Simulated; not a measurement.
# O4Cu2Ag2, r2SCAN +U: a self-consistent calculation at fixed positions

Program: an electronic-structure code (development build), plane waves with its own PAW datasets. The cell matches entry 1509290 of the Crystallography Open Database, at 0.987 times its volume per atom.

## Input

Lengths are in Å, energies in eV and positions fractional. Keys for the starting density, mixing and convergence are left out.

```yaml
crystal:
  lattice:
    - [5.83931139, 0.0, 0.0]
    - [0.0, 2.79357547, 0.0]
    - [-1.88009361, 0.0, 5.75010453]
  atoms:
    - { symbol: O, position: [0.2969, 0.504, 0.3561] }
    - { symbol: O, position: [0.7031, 0.004, 0.1439] }
    - { symbol: O, position: [0.7031, 0.496, 0.6439] }
    - { symbol: O, position: [0.2969, 0.996, 0.8561] }
    - { symbol: Cu, position: [0.5, 0.0, 0.5], spin: 1.0 }
    - { symbol: Cu, position: [0.5, 0.5, 0.0], spin: 1.0 }
    - { symbol: Ag, position: [0.0, 0.0, 0.0] }
    - { symbol: Ag, position: [0.0, 0.5, 0.5] }
kpoints:
  mp_grid: { grid: [3, 6, 3], shift: [0.5, 0.5, 0.5] }
magnetization:
  spin_polarized: true
scf:
  occupations: { method: fermi_dirac }
hamiltonian:
  pseudopotentials: { kind: paw }
  xc: r2scan
  hubbard:
    projectors: all-electron-ortho-atomic
    sites: [{ species: Cu, l: d, u_eff: 4.47 }]
basis:
  ecutwfc: 500
```

## Result

- Free energy: -30735.8117 eV per cell, -3841.9765 eV per atom (its zero depends on the PAW datasets)
- Energy extrapolated to zero smearing: -30735.7706 eV per cell
- Valence electrons: 100
- k-points at the start of the run: 15
- Spin: collinear
- Total spin moment of the cell: about 0.1 μB

Electrons near each atom are the smooth valence density's integral over a sphere (radii in Å: O 0.95, Cu 1.40, Ag 1.40). The spheres may overlap, only waves up to 11 Å⁻¹ are summed, and the values aren't ionic charges. The spin moments are the program's own, from other spheres that don't overlap.

| Atom | Electrons | Spin moment, μB |
|---|---|---|
| O 1 | 5.64 | -0.06 |
| O 2 | 5.64 | -0.06 |
| O 3 | 5.64 | -0.06 |
| O 4 | 5.64 | -0.06 |
| Cu 5 | 19.60 | 0.27 |
| Cu 6 | 19.60 | 0.27 |
| Ag 7 | 18.01 | -0.08 |
| Ag 8 | 18.01 | -0.08 |

Long-wave Fourier components of the smooth valence density, as its integral over the cell times exp(-iG·r), in electrons:

| h k l | d, Å | Re | Im |
|---|---|---|---|
| 1 0 0 | 5.550 | -7.76 | 0.00 |
| 1 0 -2 | 2.955 | -18.6 | 0.00 |
| 0 0 2 | 2.875 | 48.7 | 0.00 |
| 2 0 0 | 2.775 | 37.7 | 0.00 |
| 0 1 1 | 2.513 | 4.90 | 0.00 |
| 0 1 -1 | 2.513 | 4.90 | 0.00 |
| 1 1 0 | 2.495 | 0.37 | 0.00 |
| 1 -1 0 | 2.495 | -0.37 | 0.00 |
| 1 1 -1 | 2.416 | 32.9 | 0.00 |
| 1 -1 -1 | 2.416 | 32.9 | 0.00 |
| 2 0 -2 | 2.405 | 57.7 | 0.00 |
| 1 0 2 | 2.280 | 8.82 | 0.00 |
| 1 1 1 | 2.180 | 50.8 | 0.00 |
| 1 -1 1 | 2.180 | 50.8 | 0.00 |

This state isn't known to be the ground state.
